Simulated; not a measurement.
# Au8Sr4Si8, PBE: a self-consistent calculation at fixed positions

Program: an electronic-structure code (development build), plane waves with its own PAW datasets. The cell is a slab in vacuum. It was generated, and needn't be a real material.

## Input

Lengths are in Å, energies in eV and positions fractional. Keys for the starting density, mixing and convergence are left out.

```yaml
crystal:
  lattice:
    - [4.338434, 0.0, 0.0]
    - [0.119126, -4.172693, 0.0]
    - [0.0, 0.0, 30.641335]
  atoms:
    - { symbol: Au, position: [0.690052, 0.216967, 0.149021] }
    - { symbol: Au, position: [0.190259, 0.745073, 0.320227] }
    - { symbol: Au, position: [0.670774, 0.253065, 0.488866] }
    - { symbol: Au, position: [0.163723, 0.781988, 0.65506] }
    - { symbol: Au, position: [0.181137, 0.715572, 0.146939] }
    - { symbol: Au, position: [0.678152, 0.231497, 0.319463] }
    - { symbol: Au, position: [0.176097, 0.761834, 0.484735] }
    - { symbol: Au, position: [0.668078, 0.265593, 0.654299] }
    - { symbol: Sr, position: [0.173888, 0.222252, 0.063576] }
    - { symbol: Sr, position: [0.695672, 0.709985, 0.233927] }
    - { symbol: Sr, position: [0.193926, 0.242625, 0.403199] }
    - { symbol: Sr, position: [0.659783, 0.757381, 0.573247] }
    - { symbol: Si, position: [0.680354, 0.714131, 0.110582] }
    - { symbol: Si, position: [0.172344, 0.217035, 0.280907] }
    - { symbol: Si, position: [0.675556, 0.75599, 0.447786] }
    - { symbol: Si, position: [0.160627, 0.26137, 0.617018] }
    - { symbol: Si, position: [0.676064, 0.707139, 0.019643] }
    - { symbol: Si, position: [0.19215, 0.217088, 0.18738] }
    - { symbol: Si, position: [0.663718, 0.752371, 0.354851] }
    - { symbol: Si, position: [0.17068, 0.260393, 0.523432] }
kpoints:
  mp_grid: { grid: [4, 4, 1], shift: [0.5, 0.5, 0.0] }
magnetization:
  spin_polarized: false
scf:
  occupations: { method: fermi_dirac }
  lower_state_search: "off"
hamiltonian:
  pseudopotentials: { kind: paw }
  xc: pbe
basis:
  ecutwfc: 420
```

## Result

- Free energy: -124461.0809 eV per cell, -6223.0540 eV per atom (its zero depends on the PAW datasets)
- Energy extrapolated to zero smearing: -124460.9234 eV per cell
- Valence electrons: 224
- k-points at the start of the run: 8
- Spin: not polarised

Electrons near each atom are the smooth valence density's integral over a sphere (radii in Å: Au 1.40, Sr 1.40, Si 1.40). The spheres may overlap, only waves up to 11 Å⁻¹ are summed, and the values aren't ionic charges.

| Atom | Electrons |
|---|---|
| Au 1 | 18.22 |
| Au 2 | 18.28 |
| Au 3 | 18.23 |
| Au 4 | 17.94 |
| Au 5 | 18.22 |
| Au 6 | 18.27 |
| Au 7 | 18.24 |
| Au 8 | 17.90 |
| Sr 9 | 8.07 |
| Sr 10 | 8.10 |
| Sr 11 | 8.12 |
| Sr 12 | 8.09 |
| Si 13 | 3.74 |
| Si 14 | 3.69 |
| Si 15 | 3.67 |
| Si 16 | 3.72 |
| Si 17 | 2.82 |
| Si 18 | 3.64 |
| Si 19 | 3.89 |
| Si 20 | 3.74 |

Long-wave Fourier components of the smooth valence density, as its integral over the cell times exp(-iG·r), in electrons:

| h k l | d, Å | Re | Im |
|---|---|---|---|
| 0 0 1 | 30.641 | -64.6 | -63.1 |
| 0 0 2 | 15.321 | -0.55 | -47.8 |
| 0 0 3 | 10.214 | 2.90 | -3.88 |
| 0 0 4 | 7.660 | -29.9 | 9.33 |
| 0 0 5 | 6.128 | -50.0 | -3.60 |
| 0 0 6 | 5.107 | 86.6 | 51.6 |
| 0 0 7 | 4.377 | -20.5 | -32.6 |
| 1 0 0 | 4.337 | -0.83 | -0.36 |
| 1 0 1 | 4.294 | 1.99 | -1.15 |
| 1 0 -1 | 4.294 | 4.46 | -0.82 |
| 1 0 2 | 4.173 | 6.01 | -5.13 |
| 1 0 -2 | 4.173 | -4.27 | -4.19 |
| 0 1 0 | 4.173 | 3.19 | -0.29 |
| 0 1 1 | 4.135 | -3.22 | -1.23 |

This state isn't known to be the ground state.
